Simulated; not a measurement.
# NiO4Eu2, PBE +U: a self-consistent calculation at fixed positions

Program: an electronic-structure code (development build), plane waves with its own PAW datasets. The cell is a known structure type with other elements put in, at an estimated volume. It was generated, and needn't be a real material.

## Input

Lengths are in Å, energies in eV and positions fractional. Keys for the starting density, mixing and convergence are left out.

```yaml
crystal:
  lattice:
    - [0.0, 3.83514299, 0.0]
    - [3.83514299, 0.0, 0.0]
    - [1.9175715, 1.9175715, -6.19542257]
  atoms:
    - { symbol: Ni, position: [0.0, 0.0, 0.0], spin: 2.0 }
    - { symbol: O, position: [0.5, 0.0, 0.0], spin: 0.0 }
    - { symbol: O, position: [0.0, 0.5, 0.0], spin: 0.0 }
    - { symbol: O, position: [0.146, 0.146, 0.708], spin: 0.0 }
    - { symbol: O, position: [0.854, 0.854, 0.292], spin: 0.0 }
    - { symbol: Eu, position: [0.354, 0.354, 0.292], spin: 7.0 }
    - { symbol: Eu, position: [0.646, 0.646, 0.708], spin: 7.0 }
kpoints:
  mp_grid: { grid: [5, 5, 3], shift: [0.0, 0.0, 0.0] }
magnetization:
  spin_polarized: true
scf:
  occupations: { method: fermi_dirac }
hamiltonian:
  pseudopotentials: { kind: paw }
  xc: pbe
  hubbard:
    projectors: all-electron-ortho-atomic
    sites:
      - { species: Eu, l: f, u_eff: 2.39 }
      - { species: Ni, l: d, u_eff: 3.72 }
total_charge: -1
basis:
  ecutwfc: 420
```

## Result

- Free energy: -25631.5583 eV per cell, -3661.6512 eV per atom (its zero depends on the PAW datasets)
- Energy extrapolated to zero smearing: -25631.5073 eV per cell
- Valence electrons: 77
- k-points at the start of the run: 24
- Spin: collinear
- Total spin moment of the cell: about 15.0 μB

Electrons near each atom are the smooth valence density's integral over a sphere (radii in Å: Ni 1.38, O 0.95, Eu 1.40). The spheres may overlap, only waves up to 11 Å⁻¹ are summed, and the values aren't ionic charges. The spin moments are the program's own, from other spheres that don't overlap.

| Atom | Electrons | Spin moment, μB |
|---|---|---|
| Ni 1 | 19.24 | 1.11 |
| O 2 | 5.74 | -0.02 |
| O 3 | 5.74 | -0.02 |
| O 4 | 5.70 | -0.05 |
| O 5 | 5.70 | -0.05 |
| Eu 6 | 14.95 | 6.67 |
| Eu 7 | 14.95 | 6.67 |

Long-wave Fourier components of the smooth valence density, as its integral over the cell times exp(-iG·r), in electrons:

| h k l | d, Å | Re | Im |
|---|---|---|---|
| 0 0 1 | 6.195 | 17.5 | 0.00 |
| 0 1 0 | 3.664 | 6.84 | 0.00 |
| 1 0 0 | 3.664 | 6.84 | 0.00 |
| 0 1 1 | 3.664 | 6.84 | 0.00 |
| 1 0 1 | 3.664 | 6.84 | 0.00 |
| 0 0 2 | 3.098 | -2.54 | 0.00 |
| 0 1 2 | 2.810 | 22.0 | 0.00 |
| 0 1 -1 | 2.810 | 22.0 | 0.00 |
| 1 0 2 | 2.810 | 22.0 | 0.00 |
| 1 0 -1 | 2.810 | 22.0 | 0.00 |
| 1 -1 0 | 2.712 | 30.6 | 0.00 |
| 1 1 1 | 2.712 | 30.6 | 0.00 |
| 1 1 0 | 2.484 | -2.06 | 0.00 |
| 1 1 2 | 2.484 | -2.06 | 0.00 |

This state isn't known to be the ground state.
